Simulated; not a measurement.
# Te2Cr2, a composed functional: a self-consistent calculation at fixed positions

Program: an electronic-structure code (development build), plane waves with its own PAW datasets. The cell is a known structure type with other elements put in, at an estimated volume. It was generated, and needn't be a real material.

## Input

Lengths are in Å, energies in eV and positions fractional. Keys for the starting density, mixing and convergence are left out.

```yaml
crystal:
  lattice:
    - [3.777229, 0.0, 0.0]
    - [-1.888615, 3.271177, 0.0]
    - [0.0, 0.0, 6.295054]
  atoms:
    - { symbol: Te, position: [0.3333, 0.6667, 0.25], spin: 0.0 }
    - { symbol: Te, position: [0.6666, 0.3333, 0.75], spin: 0.0 }
    - { symbol: Cr, position: [0.0, 0.0, 0.0], spin: 3.0 }
    - { symbol: Cr, position: [0.0, 0.0, 0.5], spin: 3.0 }
kpoints:
  mp_grid: { grid: [6, 6, 3], shift: [0, 0, 0] }
magnetization:
  spin_polarized: true
scf:
  occupations: { method: fermi_dirac, width: 0.0204 }
hamiltonian:
  pseudopotentials: { kind: paw }
  xc:
    exchange: pbe
    correlation: pbe
    exx: { coeff: 0.417, omega: 0.123 }
basis:
  ecutwfc: 420
```

## Result

- Free energy: -20729.2157 eV per cell, -5182.3039 eV per atom (its zero depends on the PAW datasets)
- Energy extrapolated to zero smearing: -20729.2156 eV per cell
- Valence electrons: 60
- k-points at the start of the run: 26
- Spin: collinear
- Total spin moment of the cell: about 8.0 μB

Electrons near each atom are the smooth valence density's integral over a sphere (radii in Å: Te 1.40, Cr 1.40). The spheres may overlap, only waves up to 11 Å⁻¹ are summed, and the values aren't ionic charges. The spin moments are the program's own, from other spheres that don't overlap.

| Atom | Electrons | Spin moment, μB |
|---|---|---|
| Te 1 | 14.43 | -0.14 |
| Te 2 | 14.43 | -0.14 |
| Cr 3 | 13.36 | 3.79 |
| Cr 4 | 13.36 | 3.79 |

Long-wave Fourier components of the smooth valence density, as its integral over the cell times exp(-iG·r), in electrons:

| h k l | d, Å | Re | Im |
|---|---|---|---|
| 0 1 0 | 3.271 | 9.76 | 0.00 |
| 1 0 0 | 3.271 | 9.78 | 0.00 |
| 1 -1 0 | 3.271 | 9.75 | 0.00 |
| 0 0 2 | 3.147 | -0.18 | 0.00 |
| 0 1 1 | 2.903 | 15.8 | 0.00 |
| 0 1 -1 | 2.903 | -15.8 | 0.00 |
| 1 0 1 | 2.903 | -15.9 | 0.00 |
| 1 0 -1 | 2.903 | 15.9 | 0.00 |
| 1 -1 1 | 2.903 | 15.8 | 0.00 |
| 1 -1 -1 | 2.903 | -15.8 | 0.00 |
| 0 1 2 | 2.268 | 22.2 | 0.00 |
| 0 1 -2 | 2.268 | 22.2 | 0.00 |
| 1 0 2 | 2.268 | 22.2 | 0.00 |
| 1 0 -2 | 2.268 | 22.2 | 0.00 |

This state isn't known to be the ground state.
